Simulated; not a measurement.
# Ru4Sb4, PBE: a self-consistent calculation at fixed positions

Program: an electronic-structure code (development build), plane waves with its own PAW datasets. The cell is strained, with displaced atoms. It was generated, and needn't be a real material.

## Input

Lengths are in Å, energies in eV and positions fractional. Keys for the starting density, mixing and convergence are left out.

```yaml
crystal:
  lattice:
    - [5.99284, -0.165239, -0.145492]
    - [-0.102631, 3.781368, -0.141638]
    - [-0.160598, -0.251718, 6.549515]
  atoms:
    - { symbol: Ru, position: [0.022887, 0.187071, 0.158473] }
    - { symbol: Ru, position: [0.500067, 0.771799, 0.722612] }
    - { symbol: Ru, position: [0.489338, 0.252998, 0.262262] }
    - { symbol: Ru, position: [0.015309, 0.84758, 0.831736] }
    - { symbol: Sb, position: [0.180748, 0.242319, 0.59057] }
    - { symbol: Sb, position: [0.304416, 0.82208, 0.037015] }
    - { symbol: Sb, position: [0.730033, 0.185196, 0.908497] }
    - { symbol: Sb, position: [0.789331, 0.780496, 0.397728] }
kpoints:
  mp_grid: { grid: [3, 5, 3], shift: [0.5, 0.5, 0.0] }
magnetization:
  spin_polarized: false
scf:
  occupations: { method: fermi_dirac, width: 0.103 }
hamiltonian:
  pseudopotentials: { kind: paw }
  xc: pbe
basis:
  ecutwfc: 420
```

## Result

- Free energy: -49445.7034 eV per cell, -6180.7129 eV per atom (its zero depends on the PAW datasets)
- Energy extrapolated to zero smearing: -49445.5791 eV per cell
- Valence electrons: 124
- k-points at the start of the run: 23
- Spin: not polarised

Electrons near each atom are the smooth valence density's integral over a sphere (radii in Å: Ru 1.40, Sb 1.40). The spheres may overlap, only waves up to 11 Å⁻¹ are summed, and the values aren't ionic charges.

| Atom | Electrons |
|---|---|
| Ru 1 | 15.63 |
| Ru 2 | 15.53 |
| Ru 3 | 15.34 |
| Ru 4 | 16.11 |
| Sb 5 | 13.25 |
| Sb 6 | 14.15 |
| Sb 7 | 13.92 |
| Sb 8 | 13.17 |

Long-wave Fourier components of the smooth valence density, as its integral over the cell times exp(-iG·r), in electrons:

| h k l | d, Å | Re | Im |
|---|---|---|---|
| 0 0 1 | 6.529 | 13.5 | 3.60 |
| 1 0 0 | 5.980 | 2.39 | -2.85 |
| 1 0 -1 | 4.529 | 2.61 | -4.26 |
| 1 0 1 | 4.300 | 7.00 | -1.00 |
| 0 1 0 | 3.768 | 23.8 | -1.66 |
| 0 1 -1 | 3.380 | 29.9 | -4.33 |
| 1 -1 0 | 3.274 | 9.68 | 4.42 |
| 0 0 2 | 3.264 | -10.8 | 2.43 |
| 0 1 1 | 3.159 | -8.09 | 3.19 |
| 1 1 0 | 3.109 | 5.18 | -4.29 |
| 2 0 0 | 2.990 | 9.28 | -2.53 |
| 1 -1 1 | 2.974 | -32.7 | -7.35 |
| 1 0 -2 | 2.930 | 35.7 | -3.37 |
| 1 1 -1 | 2.912 | 24.2 | -8.28 |

This state isn't known to be the ground state.
